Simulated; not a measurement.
# Te10Hf2, a composed functional: a self-consistent calculation at fixed positions

Program: an electronic-structure code (development build), plane waves with its own PAW datasets. The cell matches entry 1527386 of the Crystallography Open Database, at 1.019 times its volume per atom.

## Input

Lengths are in Å, energies in eV and positions fractional. Keys for the starting density, mixing and convergence are left out.

```yaml
crystal:
  lattice:
    - [3.999643, 0.0, 0.0]
    - [1.999822, -7.292206, 0.0]
    - [0.0, 0.0, -13.817553]
  atoms:
    - { symbol: Te, position: [0.6635, 0.673, 0.75] }
    - { symbol: Te, position: [0.3365, 0.327, 0.25] }
    - { symbol: Te, position: [0.2099, 0.5802, 0.5647] }
    - { symbol: Te, position: [0.7901, 0.4198, 0.0647] }
    - { symbol: Te, position: [0.7901, 0.4198, 0.4353] }
    - { symbol: Te, position: [0.2099, 0.5802, 0.9353] }
    - { symbol: Hf, position: [0.3143, 0.3714, 0.75] }
    - { symbol: Hf, position: [0.6857, 0.6286, 0.25] }
    - { symbol: Te, position: [0.9299, 0.1402, 0.8506] }
    - { symbol: Te, position: [0.0701, 0.8598, 0.3506] }
    - { symbol: Te, position: [0.0701, 0.8598, 0.1494] }
    - { symbol: Te, position: [0.9299, 0.1402, 0.6494] }
kpoints:
  mp_grid: { grid: [5, 3, 2], shift: [0.5, 0.5, 0.0] }
magnetization:
  spin_polarized: false
scf:
  occupations: { method: fermi_dirac }
  lower_state_search: "off"
hamiltonian:
  pseudopotentials: { kind: paw }
  xc: { exchange: r2scan, correlation: pbe }
basis:
  ecutwfc: 500
```

## Result

- Free energy: -101411.8956 eV per cell, -8450.9913 eV per atom (its zero depends on the PAW datasets)
- Energy extrapolated to zero smearing: -101411.8793 eV per cell
- Valence electrons: 212
- k-points at the start of the run: 16
- Spin: not polarised

Electrons near each atom are the smooth valence density's integral over a sphere (radii in Å: Te 1.40, Hf 1.40). The spheres may overlap, only waves up to 11 Å⁻¹ are summed, and the values aren't ionic charges.

| Atom | Electrons |
|---|---|
| Te 1 | 14.13 |
| Te 2 | 14.13 |
| Te 3 | 14.02 |
| Te 4 | 14.02 |
| Te 5 | 14.02 |
| Te 6 | 14.02 |
| Hf 7 | 23.83 |
| Hf 8 | 23.83 |
| Te 9 | 14.11 |
| Te 10 | 14.11 |
| Te 11 | 14.11 |
| Te 12 | 14.11 |

Long-wave Fourier components of the smooth valence density, as its integral over the cell times exp(-iG·r), in electrons:

| h k l | d, Å | Re | Im |
|---|---|---|---|
| 0 1 0 | 7.292 | -60.0 | 0.00 |
| 0 0 2 | 6.909 | -54.1 | 0.00 |
| 0 1 1 | 6.449 | 33.1 | 0.00 |
| 0 1 -1 | 6.449 | -33.1 | 0.00 |
| 0 1 2 | 5.015 | 1.63 | 0.00 |
| 0 1 -2 | 5.015 | 1.63 | 0.00 |
| 0 1 3 | 3.894 | -18.0 | 0.00 |
| 0 1 -3 | 3.894 | 18.0 | 0.00 |
| 1 0 0 | 3.857 | 24.6 | 0.00 |
| 1 1 0 | 3.857 | 24.6 | 0.00 |
| 1 0 1 | 3.715 | 18.7 | 0.00 |
| 1 0 -1 | 3.715 | -18.7 | 0.00 |
| 1 1 1 | 3.715 | -18.7 | 0.00 |
| 1 1 -1 | 3.715 | 18.7 | 0.00 |

This state isn't known to be the ground state.
